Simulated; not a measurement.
# ScB2, r2SCAN: a self-consistent calculation at fixed positions

Program: an electronic-structure code (development build), plane waves with its own PAW datasets. The cell is a known structure type with other elements put in, at an estimated volume. It was generated, and needn't be a real material.

## Input

Lengths are in Å, energies in eV and positions fractional. Keys for the starting density, mixing and convergence are left out.

```yaml
crystal:
  lattice:
    - [1.596189, 2.764677, 0.0]
    - [-1.596189, 2.764677, 0.0]
    - [0.0, 0.0, 3.375547]
  atoms:
    - { symbol: Sc, position: [0.0, 0.0, 0.0] }
    - { symbol: B, position: [0.3333, 0.3334, 0.5] }
    - { symbol: B, position: [0.6666, 0.6667, 0.5] }
kpoints:
  mp_grid: { grid: [6, 6, 5], shift: [0.0, 0.0, 0.0] }
magnetization:
  spin_polarized: false
scf:
  occupations: { method: tetrahedron }
  lower_state_search: "off"
hamiltonian:
  pseudopotentials: { kind: paw }
  xc: r2scan
basis:
  ecutwfc: 500
```

## Result

- Free energy: -2456.3720 eV per cell, -818.7907 eV per atom (its zero depends on the PAW datasets)
- Valence electrons: 17
- k-points at the start of the run: 39
- Spin: not polarised

Electrons near each atom are the smooth valence density's integral over a sphere (radii in Å: Sc 1.40, B 1.15). The spheres may overlap, only waves up to 11 Å⁻¹ are summed, and the values aren't ionic charges.

| Atom | Electrons |
|---|---|
| Sc 1 | 9.95 |
| B 2 | 3.16 |
| B 3 | 3.16 |

Long-wave Fourier components of the smooth valence density, as its integral over the cell times exp(-iG·r), in electrons:

| h k l | d, Å | Re | Im |
|---|---|---|---|
| 0 0 1 | 3.376 | 3.68 | 0.00 |
| 0 1 0 | 2.765 | 4.61 | 0.00 |
| 1 0 0 | 2.765 | 4.61 | 0.00 |
| 1 1 0 | 2.765 | 4.61 | 0.00 |
| 0 1 1 | 2.139 | 5.12 | 0.00 |
| 0 1 -1 | 2.139 | 5.12 | 0.00 |
| 1 0 1 | 2.139 | 5.12 | 0.00 |
| 1 0 -1 | 2.139 | 5.12 | 0.00 |
| 1 1 1 | 2.139 | 5.12 | 0.00 |
| 1 1 -1 | 2.139 | 5.12 | 0.00 |
| 0 0 2 | 1.688 | 3.40 | 0.00 |
| 1 -1 0 | 1.596 | 2.88 | 0.00 |
| 1 2 0 | 1.596 | 2.88 | 0.00 |
| 2 1 0 | 1.596 | 2.88 | 0.00 |

This state isn't known to be the ground state.
